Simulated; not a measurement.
# Te4IGe2, a composed functional: a self-consistent calculation at fixed positions

Program: an electronic-structure code (development build), plane waves with its own PAW datasets. The cell is a known structure type with other elements put in, then strained and with its atoms displaced. It was generated, and needn't be a real material.

## Input

Lengths are in Å, energies in eV and positions fractional. Keys for the starting density, mixing and convergence are left out.

```yaml
crystal:
  lattice:
    - [-0.09591, 6.30052, -0.025422]
    - [6.235164, -0.09591, -0.051449]
    - [3.12188, 3.128124, -6.471113]
  atoms:
    - { symbol: Te, position: [0.375659, 0.386527, 0.753628] }
    - { symbol: Te, position: [0.628256, 0.12863, 0.256433] }
    - { symbol: Te, position: [0.859591, 0.857302, 0.771389] }
    - { symbol: Te, position: [0.127955, 0.619902, 0.254829] }
    - { symbol: I, position: [0.998593, 0.982512, 0.006934] }
    - { symbol: Ge, position: [0.749326, 0.24553, 0.511434] }
    - { symbol: Ge, position: [0.506883, 0.519936, 0.002893] }
kpoints:
  mp_grid: { grid: [3, 3, 3], shift: [0.5, 0.5, 0.0] }
magnetization:
  spin_polarized: false
scf:
  occupations: { method: fermi_dirac }
  lower_state_search: "off"
hamiltonian:
  pseudopotentials: { kind: paw }
  xc: { exchange: { slater: 0.16, rpbe: 0.84 }, correlation: lda }
basis:
  ecutwfc: 420
```

## Result

- Free energy: -44227.9717 eV per cell, -6318.2817 eV per atom (its zero depends on the PAW datasets)
- Energy extrapolated to zero smearing: -44227.8980 eV per cell
- Valence electrons: 109
- k-points at the start of the run: 14
- Spin: not polarised

Electrons near each atom are the smooth valence density's integral over a sphere (radii in Å: Te 1.40, I 1.40, Ge 1.40). The spheres may overlap, only waves up to 11 Å⁻¹ are summed, and the values aren't ionic charges.

| Atom | Electrons |
|---|---|
| Te 1 | 14.11 |
| Te 2 | 14.11 |
| Te 3 | 14.24 |
| Te 4 | 14.18 |
| I 5 | 15.22 |
| Ge 6 | 12.76 |
| Ge 7 | 12.89 |

Long-wave Fourier components of the smooth valence density, as its integral over the cell times exp(-iG·r), in electrons:

| h k l | d, Å | Re | Im |
|---|---|---|---|
| 0 0 1 | 6.432 | 16.0 | -0.10 |
| 1 0 1 | 5.676 | 1.42 | -12.0 |
| 0 1 1 | 5.646 | 1.26 | 14.9 |
| 1 0 0 | 5.638 | 0.89 | 13.8 |
| 0 1 0 | 5.573 | 0.00 | -7.96 |
| 1 -1 0 | 4.500 | 12.8 | 1.14 |
| 1 1 1 | 4.364 | 12.6 | -1.59 |
| 1 -1 -1 | 3.697 | 35.6 | -43.1 |
| 1 -1 1 | 3.677 | 35.3 | 41.7 |
| 1 1 2 | 3.641 | 28.7 | -46.4 |
| 1 1 0 | 3.582 | 31.3 | 42.9 |
| 0 1 2 | 3.560 | 0.21 | -7.49 |
| 1 0 2 | 3.558 | 1.43 | 11.1 |
| 1 0 -1 | 3.531 | 3.17 | -7.75 |

This state isn't known to be the ground state.
